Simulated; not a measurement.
# Zn2F8Cd2, r2SCAN: a self-consistent calculation at fixed positions

Program: an electronic-structure code (development build), plane waves with its own PAW datasets. The cell is a known structure type with other elements put in, then strained and with its atoms displaced. It was generated, and needn't be a real material.

## Input

Lengths are in Å, energies in eV and positions fractional. Keys for the starting density, mixing and convergence are left out.

```yaml
crystal:
  lattice:
    - [-0.099326, 5.416914, -0.065155]
    - [5.418602, -0.099326, 0.051922]
    - [2.605931, 2.726189, -5.556506]
  atoms:
    - { symbol: Zn, position: [0.966365, 0.020557, 0.997777] }
    - { symbol: Zn, position: [0.791731, 0.275818, 0.494371] }
    - { symbol: F, position: [0.241667, 0.355079, 0.844435] }
    - { symbol: F, position: [0.084802, 0.175248, 0.340945] }
    - { symbol: F, position: [0.95032, 0.845334, 0.794651] }
    - { symbol: F, position: [0.535516, 0.498412, 0.316328] }
    - { symbol: F, position: [0.481332, 0.872413, 0.696131] }
    - { symbol: F, position: [0.583028, 0.987314, 0.220515] }
    - { symbol: F, position: [0.809578, 0.423588, 0.674084] }
    - { symbol: F, position: [0.146585, 0.712481, 0.20671] }
    - { symbol: Cd, position: [0.502989, 0.552413, 0.007763] }
    - { symbol: Cd, position: [0.28344, 0.7666, 0.521265] }
kpoints:
  mp_grid: { grid: [4, 4, 3], shift: [0.0, 0.5, 0.5] }
magnetization:
  spin_polarized: false
scf:
  occupations: { method: gaussian, width: 0.075 }
  lower_state_search: "off"
hamiltonian:
  pseudopotentials: { kind: paw }
  xc: r2scan
basis:
  ecutwfc: 500
```

## Result

- Free energy: -29669.8409 eV per cell, -2472.4867 eV per atom (its zero depends on the PAW datasets)
- Energy extrapolated to zero smearing: -29669.8409 eV per cell
- Valence electrons: 120
- k-points at the start of the run: 24
- Spin: not polarised

Electrons near each atom are the smooth valence density's integral over a sphere (radii in Å: Zn 1.40, F 0.96, Cd 1.40). The spheres may overlap, only waves up to 11 Å⁻¹ are summed, and the values aren't ionic charges.

| Atom | Electrons |
|---|---|
| Zn 1 | 11.31 |
| Zn 2 | 12.24 |
| F 3 | 6.71 |
| F 4 | 6.78 |
| F 5 | 6.74 |
| F 6 | 6.73 |
| F 7 | 6.75 |
| F 8 | 6.82 |
| F 9 | 6.79 |
| F 10 | 6.70 |
| Cd 11 | 18.53 |
| Cd 12 | 18.89 |

Long-wave Fourier components of the smooth valence density, as its integral over the cell times exp(-iG·r), in electrons:

| h k l | d, Å | Re | Im |
|---|---|---|---|
| 0 0 1 | 5.548 | -2.89 | 0.66 |
| 1 0 1 | 4.911 | -5.52 | 9.14 |
| 0 1 0 | 4.903 | -5.94 | 13.7 |
| 0 1 1 | 4.831 | -7.40 | 0.09 |
| 1 0 0 | 4.820 | -7.71 | -7.29 |
| 1 -1 0 | 3.900 | -0.58 | 13.4 |
| 1 1 1 | 3.761 | -0.35 | 9.74 |
| 1 -1 1 | 3.237 | 46.5 | 3.64 |
| 1 -1 -1 | 3.146 | 40.8 | 6.86 |
| 1 1 2 | 3.118 | 37.1 | -15.4 |
| 1 1 0 | 3.108 | 39.9 | -13.2 |
| 1 0 2 | 3.088 | 0.31 | 4.74 |
| 0 1 -1 | 3.081 | -0.35 | 1.94 |
| 0 1 2 | 3.028 | 6.87 | -0.85 |

This state isn't known to be the ground state.
